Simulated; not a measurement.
# As2Mn2Yb, PBE: a self-consistent calculation at fixed positions

Program: an electronic-structure code (development build), plane waves with its own PAW datasets. The cell matches entry 1525186 of the Crystallography Open Database, at 0.961 times its volume per atom.

## Input

Lengths are in Å, energies in eV and positions fractional. Keys for the starting density, mixing and convergence are left out.

```yaml
crystal:
  lattice:
    - [4.17063958, 0.0, 0.0]
    - [-2.08531979, 3.61187651, 0.0]
    - [0.0, 0.0, 6.87277189]
  atoms:
    - { symbol: As, position: [0.3333, 0.6667, 0.26] }
    - { symbol: As, position: [0.6667, 0.3333, 0.74] }
    - { symbol: Mn, position: [0.3333, 0.6667, 0.62], spin: 4.5 }
    - { symbol: Mn, position: [0.6667, 0.3333, 0.38], spin: -4.5 }
    - { symbol: Yb, position: [0.0, 0.0, 0.0], spin: 1.0 }
kpoints:
  mp_grid: { grid: [5, 5, 3], shift: [0.0, 0.0, 0.0] }
magnetization:
  spin_polarized: true
scf:
  occupations: { method: methfessel_paxton, width: 0.0956 }
hamiltonian:
  pseudopotentials: { kind: paw }
  xc: pbe
basis:
  ecutwfc: 420
```

## Result

- Free energy: -31307.8901 eV per cell, -6261.5780 eV per atom (its zero depends on the PAW datasets)
- Energy extrapolated to zero smearing: -31307.8988 eV per cell
- Valence electrons: 84
- k-points at the start of the run: 24
- Spin: collinear
- Total spin moment of the cell: about -0.1 μB

Electrons near each atom are the smooth valence density's integral over a sphere (radii in Å: As 1.40, Mn 1.40, Yb 1.40). The spheres may overlap, only waves up to 11 Å⁻¹ are summed, and the values aren't ionic charges. The spin moments are the program's own, from other spheres that don't overlap.

| Atom | Electrons | Spin moment, μB |
|---|---|---|
| As 1 | 14.32 | 0.01 |
| As 2 | 14.32 | -0.01 |
| Mn 3 | 14.29 | 3.49 |
| Mn 4 | 14.29 | -3.49 |
| Yb 5 | 22.03 | -0.05 |

Long-wave Fourier components of the smooth valence density, as its integral over the cell times exp(-iG·r), in electrons:

| h k l | d, Å | Re | Im |
|---|---|---|---|
| 0 0 1 | 6.873 | 0.06 | 0.00 |
| 1 -1 0 | 3.612 | -4.61 | 0.00 |
| 0 1 0 | 3.612 | -4.59 | 0.00 |
| 1 0 0 | 3.612 | -4.59 | 0.00 |
| 0 0 2 | 3.436 | -2.62 | 0.00 |
| 1 -1 1 | 3.197 | 31.0 | 0.00 |
| 1 -1 -1 | 3.197 | 20.1 | 0.00 |
| 0 1 1 | 3.197 | 30.9 | 0.00 |
| 0 1 -1 | 3.197 | 20.1 | 0.00 |
| 1 0 1 | 3.197 | 20.1 | 0.00 |
| 1 0 -1 | 3.197 | 30.9 | 0.00 |
| 1 -1 2 | 2.490 | 36.5 | 0.00 |
| 1 -1 -2 | 2.490 | 8.86 | 0.00 |
| 0 1 2 | 2.490 | 36.5 | 0.00 |

This state isn't known to be the ground state.
